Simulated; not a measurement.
# PbTmAu, PBE: a self-consistent calculation at fixed positions

Program: an electronic-structure code (development build), plane waves with its own PAW datasets. The cell is a known structure type with other elements put in, then strained and with its atoms displaced. It was generated, and needn't be a real material.

## Input

Lengths are in Å, energies in eV and positions fractional. Keys for the starting density, mixing and convergence are left out.

```yaml
crystal:
  lattice:
    - [0.041248, 3.363443, 3.333553]
    - [3.397583, 0.01327, 3.36153]
    - [3.352466, 3.346303, 0.058388]
  atoms:
    - { symbol: Pb, position: [0.074719, 0.961958, 0.008985] }
    - { symbol: Tm, position: [0.462568, 0.521479, 0.504006] }
    - { symbol: Au, position: [0.285381, 0.171162, 0.30051] }
kpoints:
  mp_grid: { grid: [5, 5, 5], shift: [0.0, 0.0, 0.0] }
magnetization:
  spin_polarized: false
scf:
  occupations: { method: gaussian, width: 0.2351 }
  lower_state_search: "off"
hamiltonian:
  pseudopotentials: { kind: paw }
  xc: pbe
basis:
  ecutwfc: 420
```

## Result

- Free energy: -37967.9077 eV per cell, -12655.9692 eV per atom (its zero depends on the PAW datasets)
- Energy extrapolated to zero smearing: -37967.7334 eV per cell
- Valence electrons: 56
- k-points at the start of the run: 63
- Spin: not polarised

Electrons near each atom are the smooth valence density's integral over a sphere (radii in Å: Pb 1.40, Tm 1.40, Au 1.40). The spheres may overlap, only waves up to 11 Å⁻¹ are summed, and the values aren't ionic charges.

| Atom | Electrons |
|---|---|
| Pb 1 | 12.22 |
| Tm 2 | 21.04 |
| Au 3 | 18.09 |

Long-wave Fourier components of the smooth valence density, as its integral over the cell times exp(-iG·r), in electrons:

| h k l | d, Å | Re | Im |
|---|---|---|---|
| 1 1 1 | 3.900 | -8.19 | 10.1 |
| 0 1 0 | 3.880 | -1.84 | -7.75 |
| 1 0 0 | 3.837 | -12.1 | -22.0 |
| 0 0 1 | 3.810 | -12.9 | -13.3 |
| 0 1 1 | 3.354 | 12.1 | -3.44 |
| 1 0 1 | 3.348 | 12.6 | 5.90 |
| 1 1 0 | 3.317 | 12.4 | -3.64 |
| 1 2 1 | 2.390 | 27.3 | 2.92 |
| 1 -1 0 | 2.371 | 23.6 | -4.68 |
| 1 1 2 | 2.368 | 27.1 | -4.38 |
| 2 1 1 | 2.367 | 25.6 | -2.04 |
| 0 1 -1 | 2.346 | 24.6 | 6.61 |
| 1 0 -1 | 2.329 | 26.7 | 2.12 |
| 1 2 2 | 2.035 | -6.50 | -6.56 |

This state isn't known to be the ground state.
